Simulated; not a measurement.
# HSnCuCa, a composed functional: a self-consistent calculation at fixed positions

Program: an electronic-structure code (development build), plane waves with its own PAW datasets. The cell is a known structure type with other elements put in, at an estimated volume. It was generated, and needn't be a real material.

## Input

Lengths are in Å, energies in eV and positions fractional. Keys for the starting density, mixing and convergence are left out.

```yaml
crystal:
  lattice:
    - [2.12500421, 3.6806105, 0.0]
    - [-2.12500421, 3.6806105, 0.0]
    - [0.0, 0.0, 4.81474383]
  atoms:
    - { symbol: H, position: [0.6667, 0.6666, 0.964] }
    - { symbol: Sn, position: [0.3333, 0.3334, 0.4465] }
    - { symbol: Cu, position: [0.6667, 0.6666, 0.6164], spin: 1.0 }
    - { symbol: Ca, position: [0.0, 0.0, 0.0] }
kpoints:
  mp_grid: { grid: [3, 3, 2], shift: [0, 0, 0] }
magnetization:
  spin_polarized: true
scf:
  occupations: { method: fermi_dirac, width: 0.0436 }
hamiltonian:
  pseudopotentials: { kind: paw }
  xc:
    exchange: hjs_pbesol
    correlation: pbesol
    exx: { coeff: 0.244, omega: 0.164 }
basis:
  ecutwfc: 420
```

## Result

The hybrid ran on the mesh above. Its free energy and density were then corrected to a 5×5×4 mesh, by adding the change that a PBEsol run showed between the two meshes.

- Free energy: -14389.4538 eV per cell, -3597.3634 eV per atom (its zero depends on the PAW datasets)
- Valence electrons: 44
- k-points at the start of the run: 8
- Spin: collinear
- Total spin moment of the cell: about 0.1 μB

Electrons near each atom are the smooth valence density's integral over a sphere (radii in Å: H 0.66, Sn 1.40, Cu 1.40, Ca 1.40). The spheres may overlap, only waves up to 11 Å⁻¹ are summed, and the values aren't ionic charges. The spin moments are the program's own, from other spheres that don't overlap.

| Atom | Electrons | Spin moment, μB |
|---|---|---|
| H 1 | 0.63 | 0.01 |
| Sn 2 | 12.32 | 0.14 |
| Cu 3 | 18.73 | 0.05 |
| Ca 4 | 8.40 | 0.04 |

Long-wave Fourier components of the smooth valence density, as its integral over the cell times exp(-iG·r), in electrons:

| h k l | d, Å | Re | Im |
|---|---|---|---|
| 0 0 1 | 4.815 | -14.7 | 7.90 |
| 0 1 0 | 3.681 | -6.62 | 6.14 |
| 1 0 0 | 3.681 | -6.60 | 6.14 |
| 1 1 0 | 3.681 | -6.60 | -6.14 |
| 0 1 1 | 2.924 | 3.46 | -5.80 |
| 0 1 -1 | 2.924 | 24.9 | 1.34 |
| 1 0 1 | 2.924 | 3.44 | -5.79 |
| 1 0 -1 | 2.924 | 24.9 | 1.34 |
| 1 1 1 | 2.924 | 24.9 | -1.34 |
| 1 1 -1 | 2.924 | 3.44 | 5.79 |
| 0 0 2 | 2.407 | 11.6 | -8.52 |
| 1 2 0 | 2.125 | 21.9 | 0.00 |
| 1 -1 0 | 2.125 | 21.9 | 0.00 |
| 2 1 0 | 2.125 | 21.9 | 0.00 |

This state isn't known to be the ground state.
